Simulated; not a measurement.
# Bi2S2Cl2, r2SCAN with spin-orbit coupling: a self-consistent calculation at fixed positions

Program: an electronic-structure code (development build), plane waves with its own PAW datasets. The cell is a known structure type with other elements put in, then strained and with its atoms displaced. It was generated, and needn't be a real material.

## Input

Lengths are in Å, energies in eV and positions fractional. Keys for the starting density, mixing and convergence are left out.

```yaml
crystal:
  lattice:
    - [4.20968, -0.077514, -0.028653]
    - [-0.077514, 4.116115, 0.025968]
    - [-0.05421, 0.04913, 7.759492]
  atoms:
    - { symbol: Bi, position: [0.243016, 0.25251, 0.176336] }
    - { symbol: Bi, position: [0.751772, 0.761478, 0.828109] }
    - { symbol: S, position: [0.233507, 0.755902, 0.000669] }
    - { symbol: S, position: [0.747881, 0.255694, 0.995426] }
    - { symbol: Cl, position: [0.25147, 0.259952, 0.644485] }
    - { symbol: Cl, position: [0.743852, 0.753605, 0.348116] }
kpoints:
  mp_grid: { grid: [4, 5, 3], shift: [0.5, 0.0, 0.0] }
magnetization:
  noncollinear: true
  spin_orbit: true
scf:
  occupations: { method: gaussian, width: 0.1193 }
hamiltonian:
  pseudopotentials: { kind: paw_fr }
  xc: r2scan
basis:
  ecutwfc: 500
```

## Result

- Free energy: -28732.8017 eV per cell, -4788.8003 eV per atom (its zero depends on the PAW datasets)
- Energy extrapolated to zero smearing: -28732.8013 eV per cell
- Valence electrons: 56
- k-points at the start of the run: 30
- Spin: spinor wavefunctions, with every site's spin moment under 0.01 μB

Electrons near each atom are the smooth valence density's integral over a sphere (radii in Å: Bi 1.40, S 1.32, Cl 1.28). The spheres may overlap, only waves up to 11 Å⁻¹ are summed, and the values aren't ionic charges.

| Atom | Electrons |
|---|---|
| Bi 1 | 12.89 |
| Bi 2 | 12.96 |
| S 3 | 5.78 |
| S 4 | 5.78 |
| Cl 5 | 6.17 |
| Cl 6 | 6.17 |

Long-wave Fourier components of the smooth valence density, as its integral over the cell times exp(-iG·r), in electrons:

| h k l | d, Å | Re | Im |
|---|---|---|---|
| 0 0 1 | 7.758 | 15.0 | -0.20 |
| 1 0 0 | 4.207 | 0.68 | 0.03 |
| 0 1 0 | 4.114 | 0.39 | -0.01 |
| 0 0 2 | 3.879 | -6.64 | 0.35 |
| 1 0 -1 | 3.719 | 10.4 | 0.61 |
| 1 0 1 | 3.678 | -8.95 | 0.24 |
| 0 1 1 | 3.653 | -8.99 | 0.81 |
| 0 1 -1 | 3.616 | 9.67 | -0.04 |
| 1 -1 0 | 2.998 | 17.4 | 0.84 |
| 1 1 0 | 2.888 | -16.7 | 0.71 |
| 1 0 -2 | 2.871 | 18.8 | 0.34 |
| 0 1 2 | 2.840 | -18.3 | 0.84 |
| 1 0 2 | 2.833 | -18.3 | -0.25 |
| 1 -1 -1 | 2.814 | -1.85 | -0.03 |

This state isn't known to be the ground state.
